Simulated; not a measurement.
# Li2Te, a composed functional: a self-consistent calculation at fixed positions

Program: an electronic-structure code (development build), plane waves with its own PAW datasets. The cell is a known structure type with other elements put in, at an estimated volume. It was generated, and needn't be a real material.

## Input

Lengths are in Å, energies in eV and positions fractional. Keys for the starting density, mixing and convergence are left out.

```yaml
crystal:
  lattice:
    - [0.0, 3.164844, 3.164844]
    - [3.164844, 0.0, 3.164844]
    - [3.164844, 3.164844, 0.0]
  atoms:
    - { symbol: Li, position: [0.25, 0.25, 0.25] }
    - { symbol: Li, position: [0.75, 0.75, 0.75] }
    - { symbol: Te, position: [0.0, 0.0, 0.0] }
kpoints:
  mp_grid: { grid: [3, 3, 3], shift: [0, 0, 0] }
magnetization:
  spin_polarized: false
scf:
  occupations: { method: fermi_dirac, width: 0.1077 }
hamiltonian:
  pseudopotentials: { kind: paw }
  xc: { preset: r2scan0, exx: 0.391 }
basis:
  ecutwfc: 500
```

## Result

The hybrid ran on the mesh above. Its free energy and density were then corrected to a 5×5×5 mesh, by adding the change that an r2SCAN run showed between the two meshes.

- Free energy: -7408.8370 eV per cell, -2469.6123 eV per atom (its zero depends on the PAW datasets)
- Valence electrons: 22
- k-points at the start of the run: 4
- Spin: not polarised

Electrons near each atom are the smooth valence density's integral over a sphere (radii in Å: Li 1.40, Te 1.40). The spheres may overlap, only waves up to 11 Å⁻¹ are summed, and the values aren't ionic charges.

| Atom | Electrons |
|---|---|
| Li 1 | 2.73 |
| Li 2 | 2.73 |
| Te 3 | 14.32 |

Long-wave Fourier components of the smooth valence density, as its integral over the cell times exp(-iG·r), in electrons:

| h k l | d, Å | Re | Im |
|---|---|---|---|
| 0 1 0 | 3.654 | 11.0 | 0.00 |
| 1 0 0 | 3.654 | 11.0 | 0.00 |
| 0 0 1 | 3.654 | 11.0 | 0.00 |
| 1 1 1 | 3.654 | 11.0 | 0.00 |
| 1 1 0 | 3.165 | 6.13 | 0.00 |
| 0 1 1 | 3.165 | 6.13 | 0.00 |
| 1 0 1 | 3.165 | 6.13 | 0.00 |
| 0 1 -1 | 2.238 | 10.0 | 0.00 |
| 1 0 -1 | 2.238 | 10.0 | 0.00 |
| 1 -1 0 | 2.238 | 10.0 | 0.00 |
| 1 2 1 | 2.238 | 10.0 | 0.00 |
| 2 1 1 | 2.238 | 10.0 | 0.00 |
| 1 1 2 | 2.238 | 10.0 | 0.00 |
| 0 2 1 | 1.909 | 5.51 | 0.00 |

This state isn't known to be the ground state.
